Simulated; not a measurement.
# Si2Al3Dy2, r2SCAN: a self-consistent calculation at fixed positions

Program: an electronic-structure code (development build), plane waves with its own PAW datasets. The cell matches entry 1535329 of the Crystallography Open Database, at 0.963 times its volume per atom.

## Input

Lengths are in Å, energies in eV and positions fractional. Keys for the starting density, mixing and convergence are left out.

```yaml
crystal:
  lattice:
    - [4.9984365, 1.98652644, 0.0]
    - [4.9984365, -1.98652644, 0.0]
    - [1.2339958, 0.0, -6.37447306]
  atoms:
    - { symbol: Si, position: [0.0933, 0.0933, 0.3604] }
    - { symbol: Si, position: [0.9067, 0.9067, 0.6396] }
    - { symbol: Al, position: [0.3055, 0.3055, 0.8658] }
    - { symbol: Al, position: [0.6945, 0.6945, 0.1342] }
    - { symbol: Dy, position: [0.61961, 0.61961, 0.67754], spin: 5.0 }
    - { symbol: Dy, position: [0.38039, 0.38039, 0.32246], spin: -5.0 }
    - { symbol: Al, position: [0.0, 0.0, 0.0] }
  symmetry: { detect: false, time_reversal: true }
kpoints:
  mp_grid: { grid: [5, 5, 3], shift: [0.0, 0.0, 0.5] }
magnetization:
  spin_polarized: true
scf:
  occupations: { method: fermi_dirac }
  lower_state_search: "off"
hamiltonian:
  pseudopotentials: { kind: paw }
  xc: r2scan
basis:
  ecutwfc: 500
```

## Result

- Free energy: -24139.5564 eV per cell, -3448.5081 eV per atom (its zero depends on the PAW datasets)
- Energy extrapolated to zero smearing: -24139.4894 eV per cell
- Valence electrons: 57
- k-points at the start of the run: 38
- Spin: collinear
- Total spin moment of the cell: about 0.0 μB

Electrons near each atom are the smooth valence density's integral over a sphere (radii in Å: Si 1.40, Al 1.40, Dy 1.40). The spheres may overlap, only waves up to 11 Å⁻¹ are summed, and the values aren't ionic charges. The spin moments are the program's own, from other spheres that don't overlap.

| Atom | Electrons | Spin moment, μB |
|---|---|---|
| Si 1 | 3.65 | 0.00 |
| Si 2 | 3.65 | 0.00 |
| Al 3 | 2.18 | 0.00 |
| Al 4 | 2.18 | 0.00 |
| Dy 5 | 17.94 | 4.91 |
| Dy 6 | 17.94 | -4.91 |
| Al 7 | 2.13 | 0.00 |

Long-wave Fourier components of the smooth valence density, as its integral over the cell times exp(-iG·r), in electrons:

| h k l | d, Å | Re | Im |
|---|---|---|---|
| 0 0 1 | 6.375 | -14.5 | 0.00 |
| 1 1 0 | 4.907 | 3.27 | 0.00 |
| 1 1 1 | 4.304 | 21.3 | 0.00 |
| 0 1 0 | 3.683 | -17.7 | 0.00 |
| 1 0 0 | 3.683 | -17.7 | 0.00 |
| 1 1 -1 | 3.574 | -23.7 | 0.00 |
| 0 1 1 | 3.292 | -9.13 | 0.00 |
| 1 0 1 | 3.292 | -9.13 | 0.00 |
| 0 0 2 | 3.187 | -16.0 | 0.00 |
| 0 1 -1 | 3.095 | 23.2 | 0.00 |
| 1 0 -1 | 3.095 | 23.2 | 0.00 |
| 1 1 2 | 2.940 | -18.8 | 0.00 |
| 1 2 0 | 2.526 | 13.8 | 0.00 |
| 2 1 0 | 2.526 | 13.8 | 0.00 |

This state isn't known to be the ground state. An open f shell has many self-consistent states, and a run often ends in a higher one.
